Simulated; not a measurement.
# Cu4Se8Y4, PBE: a self-consistent calculation at fixed positions

Program: an electronic-structure code (development build), plane waves with its own PAW datasets. The cell is a known structure type with other elements put in, then strained and with its atoms displaced. It was generated, and needn't be a real material.

## Input

Lengths are in Å, energies in eV and positions fractional. Keys for the starting density, mixing and convergence are left out.

```yaml
crystal:
  lattice:
    - [14.079809, -0.037785, 0.033478]
    - [-0.011182, 4.156942, 0.005187]
    - [0.015655, 0.008196, 6.533601]
  atoms:
    - { symbol: Cu, position: [0.440843, 0.226183, 0.397436] }
    - { symbol: Cu, position: [0.060375, 0.823983, 0.868228] }
    - { symbol: Cu, position: [0.9612, 0.211636, 0.109264] }
    - { symbol: Cu, position: [0.54292, 0.683217, 0.586991] }
    - { symbol: Se, position: [0.447049, 0.227334, 0.721874] }
    - { symbol: Se, position: [0.034391, 0.765566, 0.278222] }
    - { symbol: Se, position: [0.967471, 0.281818, 0.730831] }
    - { symbol: Se, position: [0.527041, 0.762071, 0.222083] }
    - { symbol: "Y", position: [0.12938, 0.271361, 0.483365] }
    - { symbol: "Y", position: [0.364359, 0.75602, 0.982353] }
    - { symbol: "Y", position: [0.633891, 0.214551, 0.017972] }
    - { symbol: "Y", position: [0.862225, 0.776789, 0.504819] }
    - { symbol: Se, position: [0.280987, 0.226169, 0.223806] }
    - { symbol: Se, position: [0.20739, 0.723076, 0.725245] }
    - { symbol: Se, position: [0.788051, 0.271504, 0.290544] }
    - { symbol: Se, position: [0.69702, 0.725942, 0.768379] }
kpoints:
  mp_grid: { grid: [2, 4, 3], shift: [0.5, 0.0, 0.5] }
magnetization:
  spin_polarized: false
scf:
  occupations: { method: fermi_dirac }
  lower_state_search: "off"
hamiltonian:
  pseudopotentials: { kind: paw }
  xc: pbe
basis:
  ecutwfc: 420
```

## Result

- Free energy: -85666.2617 eV per cell, -5354.1414 eV per atom (its zero depends on the PAW datasets)
- Energy extrapolated to zero smearing: -85666.2614 eV per cell
- Valence electrons: 248
- k-points at the start of the run: 12
- Spin: not polarised

Electrons near each atom are the smooth valence density's integral over a sphere (radii in Å: Cu 1.40, Se 1.40, Y 1.40). The spheres may overlap, only waves up to 11 Å⁻¹ are summed, and the values aren't ionic charges.

| Atom | Electrons |
|---|---|
| Cu 1 | 18.74 |
| Cu 2 | 18.50 |
| Cu 3 | 18.41 |
| Cu 4 | 18.47 |
| Se 5 | 15.32 |
| Se 6 | 15.21 |
| Se 7 | 15.20 |
| Se 8 | 15.25 |
| Y 9 | 8.91 |
| Y 10 | 8.84 |
| Y 11 | 8.82 |
| Y 12 | 8.84 |
| Se 13 | 15.14 |
| Se 14 | 15.22 |
| Se 15 | 15.17 |
| Se 16 | 15.17 |

Long-wave Fourier components of the smooth valence density, as the integral over the cell of the density times exp(-iG·r), in electrons:

| h k l | d, Å | Re | Im |
|---|---|---|---|
| 1 0 0 | 14.079 | 0.28 | -7.07 |
| 2 0 0 | 7.040 | 54.5 | -1.55 |
| 0 0 1 | 6.534 | -9.96 | 0.29 |
| 1 0 1 | 5.937 | 24.9 | -0.03 |
| 1 0 -1 | 5.916 | 19.6 | -2.16 |
| 2 0 1 | 4.800 | 20.6 | -6.24 |
| 2 0 -1 | 4.777 | -29.5 | -5.66 |
| 3 0 0 | 4.693 | 3.69 | -9.69 |
| 0 1 0 | 4.157 | 6.67 | -2.13 |
| 1 -1 0 | 3.993 | 10.3 | -3.08 |
| 1 1 0 | 3.981 | 7.40 | -9.73 |
| 3 0 1 | 3.820 | 56.3 | 9.75 |
| 3 0 -1 | 3.803 | 47.7 | 3.00 |
| 2 -1 0 | 3.588 | -46.4 | 3.02 |

This state isn't known to be the ground state.
